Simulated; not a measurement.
# Tl4Si2As4, PBE: a self-consistent calculation at fixed positions

Program: an electronic-structure code (development build), plane waves with its own PAW datasets. The cell is a known structure type with other elements put in, at an estimated volume. It was generated, and needn't be a real material.

## Input

Lengths are in Å, energies in eV and positions fractional. Keys for the starting density, mixing and convergence are left out.

```yaml
crystal:
  lattice:
    - [0.0, 0.0, 5.828912]
    - [6.548447, -3.43697, 2.914456]
    - [6.548447, 3.43697, -2.914456]
  atoms:
    - { symbol: Tl, position: [0.3356, 0.0173, 0.6885] }
    - { symbol: Tl, position: [0.6644, 0.9827, 0.3115] }
    - { symbol: Tl, position: [0.1644, 0.6885, 0.0173] }
    - { symbol: Tl, position: [0.8356, 0.3115, 0.9827] }
    - { symbol: Si, position: [0.25, 0.5, 0.5] }
    - { symbol: Si, position: [0.75, 0.5, 0.5] }
    - { symbol: As, position: [0.3458, 0.7452, 0.4368] }
    - { symbol: As, position: [0.6542, 0.2548, 0.5632] }
    - { symbol: As, position: [0.1542, 0.4368, 0.7452] }
    - { symbol: As, position: [0.8458, 0.5632, 0.2548] }
kpoints:
  mp_grid: { grid: [4, 3, 3], shift: [0.0, 0.5, 0.5] }
magnetization:
  spin_polarized: false
scf:
  occupations: { method: gaussian, width: 0.0513 }
  lower_state_search: "off"
hamiltonian:
  pseudopotentials: { kind: paw }
  xc: pbe
basis:
  ecutwfc: 420
```

## Result

- Free energy: -66469.8526 eV per cell, -6646.9853 eV per atom (its zero depends on the PAW datasets)
- Energy extrapolated to zero smearing: -66469.8508 eV per cell
- Valence electrons: 120
- k-points at the start of the run: 14
- Spin: not polarised

Electrons near each atom are the smooth valence density's integral over a sphere (radii in Å: Tl 1.40, Si 1.40, As 1.40). The spheres may overlap, only waves up to 11 Å⁻¹ are summed, and the values aren't ionic charges.

| Atom | Electrons |
|---|---|
| Tl 1 | 11.17 |
| Tl 2 | 11.17 |
| Tl 3 | 11.17 |
| Tl 4 | 11.17 |
| Si 5 | 4.42 |
| Si 6 | 4.42 |
| As 7 | 14.47 |
| As 8 | 14.47 |
| As 9 | 14.47 |
| As 10 | 14.47 |

Long-wave Fourier components of the smooth valence density, as its integral over the cell times exp(-iG·r), in electrons:

| h k l | d, Å | Re | Im |
|---|---|---|---|
| 0 1 1 | 6.548 | 16.6 | 0.00 |
| 0 0 1 | 6.087 | -18.1 | 0.00 |
| 0 1 0 | 6.087 | -18.1 | 0.00 |
| 0 1 2 | 3.685 | -15.5 | 0.00 |
| 0 2 1 | 3.685 | -15.5 | 0.00 |
| 1 0 -2 | 3.678 | -6.74 | 0.00 |
| 1 1 1 | 3.678 | -6.75 | 0.00 |
| 1 2 0 | 3.678 | 6.74 | 0.00 |
| 1 -1 -1 | 3.678 | 6.75 | 0.00 |
| 0 1 -1 | 3.437 | -27.6 | 0.00 |
| 0 2 2 | 3.274 | -50.8 | 0.00 |
| 0 0 2 | 3.043 | -0.22 | 0.00 |
| 0 2 0 | 3.043 | -0.22 | 0.00 |
| 2 1 -1 | 2.914 | 64.7 | 0.00 |

This state isn't known to be the ground state.
